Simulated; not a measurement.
# Pt2, PBE: a self-consistent calculation at fixed positions

Program: an electronic-structure code (development build), plane waves with its own PAW datasets. The system is an isolated atom, molecule or cluster in a periodic box.

## Input

Lengths are in Å, energies in eV and positions fractional. Keys for the starting density, mixing and convergence are left out.

```yaml
crystal:
  lattice:
    - [9.882815, 0.0, 0.0]
    - [0.0, 13.06416, 0.0]
    - [0.0, 0.0, 11.650047]
  atoms:
    - { symbol: Pt, position: [0.059539, 0.909179, 0.098766] }
    - { symbol: Pt, position: [0.040021, 0.054098, 0.933692] }
kpoints:
  mp_grid: { grid: [1, 1, 1], shift: [0.0, 0.0, 0.0] }
magnetization:
  spin_polarized: false
scf:
  occupations: { method: fermi_dirac }
  lower_state_search: "off"
hamiltonian:
  pseudopotentials: { kind: paw }
  xc: pbe
basis:
  ecutwfc: 420
```

## Result

- Free energy: -25037.9107 eV per cell, -12518.9554 eV per atom (its zero depends on the PAW datasets)
- Energy extrapolated to zero smearing: -25037.6541 eV per cell
- Valence electrons: 36
- k-points at the start of the run: 1
- Spin: not polarised

Electrons near each atom are the smooth valence density's integral over a sphere (radii in Å: Pt 1.40). The spheres may overlap, only waves up to 11 Å⁻¹ are summed, and the values aren't ionic charges.

| Atom | Electrons |
|---|---|
| Pt 1 | 16.49 |
| Pt 2 | 16.49 |

Long-wave Fourier components of the smooth valence density, as its integral over the cell times exp(-iG·r), in electrons:

| h k l | d, Å | Re | Im |
|---|---|---|---|
| 0 1 0 | 13.064 | 31.2 | 3.62 |
| 0 0 1 | 11.650 | 30.0 | -3.07 |
| 1 0 0 | 9.883 | 32.4 | -10.5 |
| 0 1 1 | 8.695 | 33.5 | 0.45 |
| 0 1 -1 | 8.695 | 18.8 | 4.14 |
| 1 1 0 | 7.882 | 30.0 | -6.00 |
| 1 -1 0 | 7.882 | 26.3 | -12.0 |
| 1 0 1 | 7.536 | 25.3 | -11.1 |
| 1 0 -1 | 7.536 | 28.9 | -6.18 |
| 0 2 0 | 6.532 | 19.3 | 4.53 |
| 1 1 1 | 6.528 | 30.2 | -9.33 |
| 1 1 -1 | 6.528 | 19.7 | -1.88 |
| 1 -1 1 | 6.528 | 14.3 | -8.39 |
| 1 -1 -1 | 6.528 | 30.2 | -10.2 |

This state isn't known to be the ground state.
